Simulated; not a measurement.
# Nd4O4Cl4, r2SCAN: a self-consistent calculation at fixed positions

Program: an electronic-structure code (development build), plane waves with its own PAW datasets. The cell is disordered. It was generated, and needn't be a real material.

## Input

Lengths are in Å, energies in eV and positions fractional. Keys for the starting density, mixing and convergence are left out.

```yaml
crystal:
  lattice:
    - [5.97068, 0.288835, -0.898697]
    - [-0.065118, 5.308321, 0.258255]
    - [-0.546399, -0.32672, 7.085425]
  atoms:
    - { symbol: Nd, position: [0.419275, 0.745062, 0.328667] }
    - { symbol: Nd, position: [0.896795, 0.540363, 0.080886] }
    - { symbol: Nd, position: [0.930235, 0.039135, 0.396352] }
    - { symbol: Nd, position: [0.190939, 0.013836, 0.880842] }
    - { symbol: O, position: [0.605515, 0.088146, 0.080911] }
    - { symbol: O, position: [0.75778, 0.250317, 0.666511] }
    - { symbol: O, position: [0.768438, 0.119789, 0.901098] }
    - { symbol: O, position: [0.312186, 0.3049, 0.179424] }
    - { symbol: Cl, position: [0.761691, 0.802334, 0.722441] }
    - { symbol: Cl, position: [0.855063, 0.539847, 0.506805] }
    - { symbol: Cl, position: [0.416896, 0.260896, 0.624484] }
    - { symbol: Cl, position: [0.175973, 0.515726, 0.735105] }
kpoints:
  mp_grid: { grid: [3, 4, 3], shift: [0.0, 0.0, 0.5] }
magnetization:
  spin_polarized: false
scf:
  occupations: { method: fermi_dirac }
  lower_state_search: standard
hamiltonian:
  pseudopotentials: { kind: paw }
  xc: r2scan
basis:
  ecutwfc: 500
```

## Result

- Free energy: -35975.4069 eV per cell, -2997.9506 eV per atom (its zero depends on the PAW datasets)
- Energy extrapolated to zero smearing: -35974.7515 eV per cell
- Valence electrons: 108
- k-points at the start of the run: 19
- Spin: not polarised

Electrons near each atom are the smooth valence density's integral over a sphere (radii in Å: Nd 1.40, O 0.95, Cl 1.28). The spheres may overlap, only waves up to 11 Å⁻¹ are summed, and the values aren't ionic charges.

| Atom | Electrons |
|---|---|
| Nd 1 | 11.50 |
| Nd 2 | 11.49 |
| Nd 3 | 11.57 |
| Nd 4 | 11.51 |
| O 5 | 5.47 |
| O 6 | 5.57 |
| O 7 | 5.48 |
| O 8 | 5.49 |
| Cl 9 | 6.48 |
| Cl 10 | 6.59 |
| Cl 11 | 6.37 |
| Cl 12 | 6.51 |

Long-wave Fourier components of the smooth valence density, as its integral over the cell times exp(-iG·r), in electrons:

| h k l | d, Å | Re | Im |
|---|---|---|---|
| 0 0 1 | 6.929 | 1.14 | 1.78 |
| 1 0 0 | 5.886 | 9.11 | 7.27 |
| 0 1 0 | 5.313 | 7.38 | -6.12 |
| 1 0 -1 | 5.090 | 4.00 | -8.31 |
| 0 1 1 | 4.237 | 10.8 | -1.30 |
| 0 1 -1 | 4.196 | -3.92 | -7.70 |
| 1 0 1 | 4.056 | -0.93 | 1.90 |
| 1 1 0 | 4.004 | -1.20 | 1.67 |
| 1 -1 0 | 3.886 | -3.87 | 0.04 |
| 1 1 -1 | 3.710 | -3.89 | 0.90 |
| 1 -1 -1 | 3.642 | -14.3 | -8.61 |
| 0 0 2 | 3.465 | -3.08 | 0.89 |
| 1 0 -2 | 3.334 | 0.03 | 4.63 |
| 1 1 1 | 3.266 | -14.1 | 2.42 |

This state isn't known to be the ground state.
